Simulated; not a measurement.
# Fe12P4, a composed functional: a self-consistent calculation at fixed positions

Program: an electronic-structure code (development build), plane waves with its own PAW datasets. The cell is a known structure type with other elements put in, at an estimated volume. It was generated, and needn't be a real material.

## Input

Lengths are in Å, energies in eV and positions fractional. Keys for the starting density, mixing and convergence are left out.

```yaml
crystal:
  lattice:
    - [0.0, 0.0, 4.399195]
    - [4.381056, -4.381056, 2.199597]
    - [4.381056, 4.381056, -2.199597]
  atoms:
    - { symbol: Fe, position: [0.97, 0.944, 0.384] }
    - { symbol: Fe, position: [0.086, 0.384, 0.056] }
    - { symbol: Fe, position: [0.53, 0.056, 0.616] }
    - { symbol: Fe, position: [0.414, 0.616, 0.944] }
    - { symbol: Fe, position: [0.03, 0.333, 0.393] }
    - { symbol: Fe, position: [0.637, 0.393, 0.667] }
    - { symbol: Fe, position: [0.97, 0.667, 0.607] }
    - { symbol: Fe, position: [0.363, 0.607, 0.333] }
    - { symbol: P, position: [0.542, 0.248, 0.332] }
    - { symbol: P, position: [0.21, 0.332, 0.752] }
    - { symbol: P, position: [0.458, 0.752, 0.668] }
    - { symbol: P, position: [0.79, 0.668, 0.248] }
    - { symbol: Fe, position: [0.359, 0.971, 0.189] }
    - { symbol: Fe, position: [0.67, 0.189, 0.029] }
    - { symbol: Fe, position: [0.141, 0.029, 0.811] }
    - { symbol: Fe, position: [0.83, 0.811, 0.971] }
kpoints:
  mp_grid: { grid: [5, 3, 3], shift: [0.5, 0.0, 0.0] }
magnetization:
  spin_polarized: false
scf:
  occupations: { method: cold, width: 0.0604 }
  lower_state_search: "off"
hamiltonian:
  pseudopotentials: { kind: paw }
  xc: { exchange: { pbe: 0.14, b88: 0.86 }, correlation: pbesol }
basis:
  ecutwfc: 420
```

## Result

- Free energy: -56940.6655 eV per cell, -3558.7916 eV per atom (its zero depends on the PAW datasets)
- Energy extrapolated to zero smearing: -56940.6634 eV per cell
- Valence electrons: 212
- k-points at the start of the run: 23
- Spin: not polarised

Electrons near each atom are the smooth valence density's integral over a sphere (radii in Å: Fe 1.40, P 1.39). The spheres may overlap, only waves up to 11 Å⁻¹ are summed, and the values aren't ionic charges.

| Atom | Electrons |
|---|---|
| Fe 1 | 16.46 |
| Fe 2 | 16.46 |
| Fe 3 | 16.46 |
| Fe 4 | 16.46 |
| Fe 5 | 16.55 |
| Fe 6 | 16.55 |
| Fe 7 | 16.55 |
| Fe 8 | 16.55 |
| P 9 | 5.88 |
| P 10 | 5.88 |
| P 11 | 5.88 |
| P 12 | 5.88 |
| Fe 13 | 16.26 |
| Fe 14 | 16.26 |
| Fe 15 | 16.26 |
| Fe 16 | 16.26 |

Long-wave Fourier components of the smooth valence density, as its integral over the cell times exp(-iG·r), in electrons:

| h k l | d, Å | Re | Im |
|---|---|---|---|
| 0 1 0 | 6.196 | 4.15 | 0.00 |
| 0 0 1 | 6.196 | 4.15 | 0.00 |
| 0 1 1 | 4.381 | 3.02 | 0.00 |
| 0 1 -1 | 4.381 | 3.02 | 0.00 |
| 1 0 -1 | 3.932 | 4.66 | 5.87 |
| 1 1 0 | 3.932 | 4.66 | 5.87 |
| 1 0 0 | 3.932 | 4.66 | -5.87 |
| 1 1 -1 | 3.932 | 4.66 | -5.87 |
| 0 2 0 | 3.098 | 13.1 | 0.00 |
| 0 0 2 | 3.098 | 13.1 | 0.00 |
| 1 2 0 | 2.926 | -21.9 | 7.45 |
| 1 0 1 | 2.926 | -21.9 | -7.45 |
| 1 0 -2 | 2.926 | -4.98 | -0.59 |
| 1 1 1 | 2.926 | -4.98 | -0.59 |

This state isn't known to be the ground state.
